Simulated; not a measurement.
# Pd4As4Se4, a composed functional: a self-consistent calculation at fixed positions

Program: an electronic-structure code (development build), plane waves with its own PAW datasets. The cell matches entry 9012263 of the Crystallography Open Database, at 1.041 times its volume per atom.

## Input

Lengths are in Å, energies in eV and positions fractional. Keys for the starting density, mixing and convergence are left out.

```yaml
crystal:
  lattice:
    - [6.17728402, 0.0, 0.0]
    - [0.0, 6.17728402, 0.0]
    - [0.0, 0.0, 6.17728402]
  atoms:
    - { symbol: Pd, position: [0.9939, 0.9939, 0.9939] }
    - { symbol: Pd, position: [0.5061, 0.0061, 0.4939] }
    - { symbol: Pd, position: [0.4939, 0.5061, 0.0061] }
    - { symbol: Pd, position: [0.0061, 0.4939, 0.5061] }
    - { symbol: As, position: [0.61403, 0.61403, 0.61403] }
    - { symbol: As, position: [0.88597, 0.38597, 0.11403] }
    - { symbol: As, position: [0.11403, 0.88597, 0.38597] }
    - { symbol: As, position: [0.38597, 0.11403, 0.88597] }
    - { symbol: Se, position: [0.3838, 0.3838, 0.3838] }
    - { symbol: Se, position: [0.1162, 0.6162, 0.8838] }
    - { symbol: Se, position: [0.8838, 0.1162, 0.6162] }
    - { symbol: Se, position: [0.6162, 0.8838, 0.1162] }
kpoints:
  mp_grid: { grid: [3, 3, 3], shift: [0.5, 0.5, 0.5] }
magnetization:
  spin_polarized: false
scf:
  occupations: { method: fermi_dirac }
  lower_state_search: "off"
hamiltonian:
  pseudopotentials: { kind: paw }
  xc: { exchange: r2scan, correlation: pbesol }
basis:
  ecutwfc: 500
```

## Result

- Free energy: -69396.9398 eV per cell, -5783.0783 eV per atom (its zero depends on the PAW datasets)
- Energy extrapolated to zero smearing: -69396.8085 eV per cell
- Valence electrons: 196
- k-points at the start of the run: 4
- Spin: not polarised

Electrons near each atom are the smooth valence density's integral over a sphere (radii in Å: Pd 1.40, As 1.40, Se 1.40). The spheres may overlap, only waves up to 11 Å⁻¹ are summed, and the values aren't ionic charges.

| Atom | Electrons |
|---|---|
| Pd 1 | 17.36 |
| Pd 2 | 17.36 |
| Pd 3 | 17.36 |
| Pd 4 | 17.36 |
| As 5 | 13.95 |
| As 6 | 13.95 |
| As 7 | 13.95 |
| As 8 | 13.95 |
| Se 9 | 15.13 |
| Se 10 | 15.13 |
| Se 11 | 15.13 |
| Se 12 | 15.13 |

Long-wave Fourier components of the smooth valence density, as its integral over the cell times exp(-iG·r), in electrons:

| h k l | d, Å | Re | Im |
|---|---|---|---|
| 0 1 1 | 4.368 | 0.00 | 4.17 |
| 0 1 -1 | 4.368 | 0.00 | 4.17 |
| 1 0 1 | 4.368 | 0.00 | 4.17 |
| 1 0 -1 | 4.368 | 0.00 | -4.17 |
| 1 1 0 | 4.368 | 0.00 | 4.17 |
| 1 -1 0 | 4.368 | 0.00 | 4.17 |
| 1 1 1 | 3.567 | 13.6 | 1.67 |
| 1 1 -1 | 3.567 | 13.6 | -1.67 |
| 1 -1 1 | 3.567 | 13.6 | -1.67 |
| 1 -1 -1 | 3.567 | 13.6 | 1.67 |
| 0 0 2 | 3.089 | 58.0 | 0.00 |
| 0 2 0 | 3.089 | 58.0 | 0.00 |
| 2 0 0 | 3.089 | 58.0 | 0.00 |
| 0 1 2 | 2.763 | 0.00 | 1.03 |

This state isn't known to be the ground state.
